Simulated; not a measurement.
# PrO3Ba, r2SCAN +U with spin-orbit coupling: a self-consistent calculation at fixed positions

Program: an electronic-structure code (development build), plane waves with its own PAW datasets. The cell is a known structure type with other elements put in, at an estimated volume. It was generated, and needn't be a real material.

## Input

Lengths are in Å, energies in eV and positions fractional. Keys for the starting density, mixing and convergence are left out.

```yaml
crystal:
  lattice:
    - [4.42408103, 0.0, 0.0]
    - [0.0, 4.42408103, 0.0]
    - [0.0, 0.0, 4.42408103]
  atoms:
    - { symbol: Pr, position: [0.0, 0.0, 0.0] }
    - { symbol: O, position: [0.5, 0.0, 0.0] }
    - { symbol: O, position: [0.0, 0.5, 0.0] }
    - { symbol: O, position: [0.0, 0.0, 0.5] }
    - { symbol: Ba, position: [0.5, 0.5, 0.5] }
kpoints:
  mp_grid: { grid: [4, 4, 4], shift: [0.0, 0.0, 0.0] }
magnetization:
  noncollinear: true
  spin_orbit: true
scf:
  occupations: { method: fermi_dirac }
hamiltonian:
  pseudopotentials: { kind: paw_fr }
  xc: r2scan
  hubbard:
    projectors: all-electron-ortho-atomic
    sites: [{ species: Pr, l: f, u: 2.77, j: 0.71 }]
basis:
  ecutwfc: 500
```

## Result

- Free energy: -14596.5373 eV per cell, -2919.3075 eV per atom (its zero depends on the PAW datasets)
- Energy extrapolated to zero smearing: -14596.4677 eV per cell
- Valence electrons: 41
- k-points at the start of the run: 10
- Spin: spinor wavefunctions, with every site's spin moment under 0.01 μB

Electrons near each atom are the smooth valence density's integral over a sphere (radii in Å: Pr 1.40, O 0.95, Ba 1.40). The spheres may overlap, only waves up to 11 Å⁻¹ are summed, and the values aren't ionic charges.

| Atom | Electrons |
|---|---|
| Pr 1 | 10.70 |
| O 2 | 5.69 |
| O 3 | 5.69 |
| O 4 | 5.69 |
| Ba 5 | 7.28 |

Eigenvalues of the Hubbard occupation matrices (spin and orbital together):

- Pr 1 4f: 0.03 0.03 0.04 0.04 0.04 0.04 0.12 0.12 0.15 0.15 0.15 0.15 0.50 0.50

Long-wave Fourier components of the smooth valence density, as the integral over the cell of the density times exp(-iG·r), in electrons:

| h k l | d, Å | Re | Im |
|---|---|---|---|
| 0 0 1 | 4.424 | 8.08 | 0.00 |
| 0 1 0 | 4.424 | 8.08 | 0.00 |
| 1 0 0 | 4.424 | 8.08 | 0.00 |
| 0 1 1 | 3.128 | 4.82 | 0.00 |
| 0 1 -1 | 3.128 | 4.82 | 0.00 |
| 1 0 1 | 3.128 | 4.82 | 0.00 |
| 1 0 -1 | 3.128 | 4.82 | 0.00 |
| 1 1 0 | 3.128 | 4.82 | 0.00 |
| 1 -1 0 | 3.128 | 4.82 | 0.00 |
| 1 1 1 | 2.554 | -10.3 | 0.00 |
| 1 1 -1 | 2.554 | -10.3 | 0.00 |
| 1 -1 1 | 2.554 | -10.3 | 0.00 |
| 1 -1 -1 | 2.554 | -10.3 | 0.00 |
| 0 0 2 | 2.212 | 15.0 | 0.00 |

A later search on this cell and these settings reached a state 262 meV per atom lower, so the state above isn't the ground state. An open f shell has many self-consistent states, and a run often ends in a higher one.
